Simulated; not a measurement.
# CuCdN3O6, a composed functional: a self-consistent calculation at fixed positions

Program: an electronic-structure code (development build), plane waves with its own PAW datasets. The cell is a known structure type with other elements put in, at an estimated volume. It was generated, and needn't be a real material.

## Input

Lengths are in Å, energies in eV and positions fractional. Keys for the starting density, mixing and convergence are left out.

```yaml
crystal:
  lattice:
    - [5.08293227, 0.0, 0.0]
    - [0.0, 5.08293227, 0.0]
    - [0.0, 0.0, 5.08293227]
  atoms:
    - { symbol: Cu, position: [0.0, 0.0, 0.0] }
    - { symbol: Cd, position: [0.5, 0.5, 0.5] }
    - { symbol: "N", position: [0.0, 0.5, 0.5] }
    - { symbol: "N", position: [0.5, 0.0, 0.5] }
    - { symbol: "N", position: [0.5, 0.5, 0.0] }
    - { symbol: O, position: [0.0, 0.24, 0.5] }
    - { symbol: O, position: [0.0, 0.76, 0.5] }
    - { symbol: O, position: [0.5, 0.0, 0.24] }
    - { symbol: O, position: [0.5, 0.0, 0.76] }
    - { symbol: O, position: [0.24, 0.5, 0.0] }
    - { symbol: O, position: [0.76, 0.5, 0.0] }
kpoints:
  mp_grid: { grid: [4, 4, 4], shift: [0.0, 0.0, 0.0] }
magnetization:
  spin_polarized: false
scf:
  occupations: { method: tetrahedron }
  lower_state_search: "off"
hamiltonian:
  pseudopotentials: { kind: paw }
  xc: { exchange: r2scan, correlation: pbe }
basis:
  ecutwfc: 500
```

## Result

- Free energy: -19435.5739 eV per cell, -1766.8704 eV per atom (its zero depends on the PAW datasets)
- Valence electrons: 90
- k-points at the start of the run: 11
- Spin: not polarised

Electrons near each atom are the smooth valence density's integral over a sphere (radii in Å: Cu 1.40, Cd 1.40, N 1.02, O 0.95). The spheres may overlap, only waves up to 11 Å⁻¹ are summed, and the values aren't ionic charges.

| Atom | Electrons |
|---|---|
| Cu 1 | 17.77 |
| Cd 2 | 18.62 |
| N 3 | 5.53 |
| N 4 | 5.53 |
| N 5 | 5.53 |
| O 6 | 5.72 |
| O 7 | 5.72 |
| O 8 | 5.72 |
| O 9 | 5.72 |
| O 10 | 5.72 |
| O 11 | 5.72 |

Long-wave Fourier components of the smooth valence density, as its integral over the cell times exp(-iG·r), in electrons:

| h k l | d, Å | Re | Im |
|---|---|---|---|
| 0 0 1 | 5.083 | -3.47 | 0.00 |
| 0 1 0 | 5.083 | -3.47 | 0.00 |
| 1 0 0 | 5.083 | -3.47 | 0.00 |
| 0 1 1 | 3.594 | 17.4 | 0.00 |
| 0 1 -1 | 3.594 | 17.4 | 0.00 |
| 1 0 1 | 3.594 | 17.4 | 0.00 |
| 1 0 -1 | 3.594 | 17.4 | 0.00 |
| 1 1 0 | 3.594 | 17.4 | 0.00 |
| 1 -1 0 | 3.594 | 17.4 | 0.00 |
| 1 1 1 | 2.935 | 8.64 | 0.00 |
| 1 1 -1 | 2.935 | 8.64 | 0.00 |
| 1 -1 1 | 2.935 | 8.64 | 0.00 |
| 1 -1 -1 | 2.935 | 8.64 | 0.00 |
| 0 0 2 | 2.542 | 40.8 | 0.00 |

This state isn't known to be the ground state.
